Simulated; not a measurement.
# S6PdTa2, a composed functional: a self-consistent calculation at fixed positions

Program: an electronic-structure code (development build), plane waves with its own PAW datasets. The cell matches entry 4344384 of the Crystallography Open Database, at 1.024 times its volume per atom.

## Input

Lengths are in Å, energies in eV and positions fractional. Keys for the starting density, mixing and convergence are left out.

```yaml
crystal:
  lattice:
    - [0.0, 3.29796, 0.0]
    - [5.940258, -1.64898, 0.0]
    - [-1.585097, 1.64898, -9.057445]
  atoms:
    - { symbol: S, position: [0.01129, 0.78154, 0.75896] }
    - { symbol: S, position: [0.98871, 0.21846, 0.24104] }
    - { symbol: Pd, position: [0.0, 0.0, 0.0] }
    - { symbol: S, position: [0.78096, 0.68914, 0.12722] }
    - { symbol: S, position: [0.21904, 0.31086, 0.87278] }
    - { symbol: Ta, position: [0.31514, 0.92395, 0.29367] }
    - { symbol: Ta, position: [0.68486, 0.07605, 0.70633] }
    - { symbol: S, position: [0.34127, 0.22245, 0.53991] }
    - { symbol: S, position: [0.65873, 0.77755, 0.46009] }
kpoints:
  mp_grid: { grid: [4, 2, 1], shift: [0, 0, 0] }
magnetization:
  spin_polarized: false
scf:
  occupations: { method: methfessel_paxton, width: 0.0242 }
hamiltonian:
  pseudopotentials: { kind: paw }
  xc:
    exchange: pbe
    correlation: pbe
    exx: { coeff: 0.179, omega: 0.212 }
basis:
  ecutwfc: 420
```

## Result

The hybrid ran on the mesh above. Its free energy and density were then corrected to a 6×3×2 mesh, by adding the change that a PBE run showed between the two meshes.

- Free energy: -32262.4623 eV per cell, -3584.7180 eV per atom (its zero depends on the PAW datasets)
- Valence electrons: 80
- k-points at the start of the run: 6
- Spin: not polarised

Electrons near each atom are the smooth valence density's integral over a sphere (radii in Å: S 1.32, Pd 1.40, Ta 1.40). The spheres may overlap, only waves up to 11 Å⁻¹ are summed, and the values aren't ionic charges.

| Atom | Electrons |
|---|---|
| S 1 | 5.41 |
| S 2 | 5.41 |
| Pd 3 | 17.49 |
| S 4 | 5.43 |
| S 5 | 5.43 |
| Ta 6 | 11.16 |
| Ta 7 | 11.16 |
| S 8 | 5.42 |
| S 9 | 5.42 |

Long-wave Fourier components of the smooth valence density, as its integral over the cell times exp(-iG·r), in electrons:

| h k l | d, Å | Re | Im |
|---|---|---|---|
| 0 0 1 | 9.057 | 8.23 | 0.00 |
| 0 1 0 | 5.851 | 34.4 | 0.00 |
| 0 1 -1 | 5.354 | -1.50 | 0.00 |
| 0 1 1 | 4.569 | 14.3 | 0.00 |
| 0 0 2 | 4.529 | -2.23 | 0.00 |
| 0 1 -2 | 3.924 | 2.32 | 0.00 |
| 0 1 2 | 3.315 | -0.06 | 0.00 |
| 1 0 0 | 3.152 | 10.2 | 0.00 |
| 1 -1 1 | 3.152 | 10.2 | 0.00 |
| 1 0 1 | 3.102 | 11.0 | 0.00 |
| 1 -1 0 | 3.102 | 11.0 | 0.00 |
| 0 0 3 | 3.019 | 12.6 | 0.00 |
| 0 2 -1 | 2.936 | 5.17 | 0.00 |
| 0 2 0 | 2.926 | 5.83 | 0.00 |

This state isn't known to be the ground state.
